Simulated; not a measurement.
# BaSm2TiO5, PBE +U: a self-consistent calculation at fixed positions

Program: an electronic-structure code (development build), plane waves with its own PAW datasets. The cell is a known structure type with other elements put in, at an estimated volume. It was generated, and needn't be a real material.

## Input

Lengths are in Å, energies in eV and positions fractional. Keys for the starting density, mixing and convergence are left out.

```yaml
crystal:
  lattice:
    - [0.0, 5.8710299, 0.0]
    - [3.80362783, 0.0, 0.0]
    - [1.90181342, 2.93551495, -5.77609345]
  atoms:
    - { symbol: Ba, position: [0.0, 0.0, 0.0] }
    - { symbol: Sm, position: [0.7025, 0.2025, 0.595] }
    - { symbol: Sm, position: [0.2975, 0.7975, 0.405] }
    - { symbol: Ti, position: [0.5, 0.5, 0.0] }
    - { symbol: O, position: [0.115, 0.354, 0.292] }
    - { symbol: O, position: [0.593, 0.354, 0.292] }
    - { symbol: O, position: [0.885, 0.646, 0.708] }
    - { symbol: O, position: [0.407, 0.646, 0.708] }
    - { symbol: O, position: [0.5, 0.0, 0.0] }
kpoints:
  mp_grid: { grid: [4, 5, 3], shift: [0.5, 0.0, 0.0] }
magnetization:
  spin_polarized: true
scf:
  occupations: { method: fermi_dirac }
hamiltonian:
  pseudopotentials: { kind: paw }
  xc: pbe
  hubbard:
    projectors: all-electron-ortho-atomic
    sites:
      - { species: Sm, l: f, u_eff: 3.46 }
      - { species: Ti, l: d, u_eff: 4.55 }
basis:
  ecutwfc: 420
```

## Result

- Free energy: -27784.5013 eV per cell, -3087.1668 eV per atom (its zero depends on the PAW datasets)
- Energy extrapolated to zero smearing: -27784.4505 eV per cell
- Valence electrons: 84
- k-points at the start of the run: 30 (the crystal's symmetry wasn't imposed)
- Spin: collinear
- Total spin moment of the cell: about 12.0 μB

Electrons near each atom are the smooth valence density's integral over a sphere (radii in Å: Ba 1.40, Sm 1.40, Ti 1.40, O 0.95). The spheres may overlap, only waves up to 11 Å⁻¹ are summed, and the values aren't ionic charges. The spin moments are the program's own, from other spheres that don't overlap.

| Atom | Electrons | Spin moment, μB |
|---|---|---|
| Ba 1 | 7.38 | 0.01 |
| Sm 2 | 13.92 | 5.18 |
| Sm 3 | 13.92 | 5.18 |
| Ti 4 | 11.60 | 0.75 |
| O 5 | 5.68 | -0.03 |
| O 6 | 5.68 | -0.03 |
| O 7 | 5.68 | -0.03 |
| O 8 | 5.68 | -0.03 |
| O 9 | 5.89 | -0.04 |

Long-wave Fourier components of the smooth valence density, as its integral over the cell times exp(-iG·r), in electrons:

| h k l | d, Å | Re | Im |
|---|---|---|---|
| 0 0 1 | 5.776 | -4.75 | 0.00 |
| 1 0 0 | 5.234 | -17.1 | 0.00 |
| 1 0 1 | 5.234 | -17.1 | 0.00 |
| 0 1 0 | 3.613 | -4.96 | 0.00 |
| 0 1 1 | 3.613 | -4.96 | 0.00 |
| 1 0 2 | 3.220 | 7.40 | 0.00 |
| 1 0 -1 | 3.220 | 7.40 | 0.00 |
| 1 1 1 | 3.192 | -10.7 | 0.00 |
| 1 -1 0 | 3.192 | -10.6 | 0.00 |
| 2 0 1 | 2.936 | 14.2 | 0.00 |
| 0 0 2 | 2.888 | 5.42 | 0.00 |
| 1 1 0 | 2.794 | 18.7 | 0.00 |
| 1 -1 1 | 2.794 | 18.7 | 0.00 |
| 1 1 2 | 2.794 | 18.7 | 0.00 |

This state isn't known to be the ground state. An open f shell has many self-consistent states, and a run often ends in a higher one.
